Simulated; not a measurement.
# Na6K2Se4, r2SCAN: a self-consistent calculation at fixed positions

Program: an electronic-structure code (development build), plane waves with its own PAW datasets. The cell is a known structure type with other elements put in, at an estimated volume. It was generated, and needn't be a real material.

## Input

Lengths are in Å, energies in eV and positions fractional. Keys for the starting density, mixing and convergence are left out.

```yaml
crystal:
  lattice:
    - [0.0, 4.497885, 0.0]
    - [8.520743, -2.248943, 0.0]
    - [3.875876, 0.0, -8.107735]
  atoms:
    - { symbol: Na, position: [0.68846, 0.37692, 0.55987] }
    - { symbol: Na, position: [0.31154, 0.62308, 0.44013] }
    - { symbol: K, position: [0.13545, 0.2709, 0.9526] }
    - { symbol: K, position: [0.86455, 0.7291, 0.0474] }
    - { symbol: Na, position: [0.59465, 0.1893, 0.35129] }
    - { symbol: Na, position: [0.40535, 0.8107, 0.64871] }
    - { symbol: Se, position: [0.51514, 0.03028, 0.78714] }
    - { symbol: Se, position: [0.48486, 0.96972, 0.21286] }
    - { symbol: Se, position: [0.20383, 0.40766, 0.29386] }
    - { symbol: Se, position: [0.79617, 0.59234, 0.70614] }
    - { symbol: Na, position: [0.05605, 0.1121, 0.60162] }
    - { symbol: Na, position: [0.94395, 0.8879, 0.39838] }
kpoints:
  mp_grid: { grid: [4, 3, 3], shift: [0.5, 0.0, 0.5] }
magnetization:
  spin_polarized: false
scf:
  occupations: { method: methfessel_paxton, width: 0.0149 }
  lower_state_search: "off"
hamiltonian:
  pseudopotentials: { kind: paw }
  xc: r2scan
basis:
  ecutwfc: 500
```

## Result

- Free energy: -33942.0339 eV per cell, -2828.5028 eV per atom (its zero depends on the PAW datasets)
- Energy extrapolated to zero smearing: -33942.0339 eV per cell
- Valence electrons: 136
- k-points at the start of the run: 18
- Spin: not polarised

Electrons near each atom are the smooth valence density's integral over a sphere (radii in Å: Na 1.40, K 1.40, Se 1.40). The spheres may overlap, only waves up to 11 Å⁻¹ are summed, and the values aren't ionic charges.

| Atom | Electrons |
|---|---|
| Na 1 | 8.38 |
| Na 2 | 8.38 |
| K 3 | 7.80 |
| K 4 | 7.80 |
| Na 5 | 8.40 |
| Na 6 | 8.40 |
| Se 7 | 15.09 |
| Se 8 | 15.09 |
| Se 9 | 15.08 |
| Se 10 | 15.08 |
| Na 11 | 8.43 |
| Na 12 | 8.43 |

Long-wave Fourier components of the smooth valence density, as its integral over the cell times exp(-iG·r), in electrons:

| h k l | d, Å | Re | Im |
|---|---|---|---|
| 0 0 1 | 8.108 | -25.1 | 0.00 |
| 0 1 0 | 7.688 | 9.43 | 0.00 |
| 0 1 1 | 7.393 | 1.46 | 0.00 |
| 0 1 -1 | 4.664 | 15.3 | 0.00 |
| 0 1 2 | 4.468 | 2.02 | 0.00 |
| 1 0 0 | 4.317 | -14.4 | 0.00 |
| 1 -1 0 | 4.317 | -14.4 | 0.00 |
| 0 2 1 | 4.256 | 22.1 | 0.00 |
| 0 0 2 | 4.054 | -24.4 | 0.00 |
| 1 0 1 | 4.018 | -17.5 | 0.00 |
| 1 -1 -1 | 4.018 | -17.5 | 0.00 |
| 0 2 0 | 3.844 | 14.0 | 0.00 |
| 0 2 2 | 3.697 | -38.7 | 0.00 |
| 1 -1 1 | 3.632 | 19.1 | 0.00 |

This state isn't known to be the ground state.
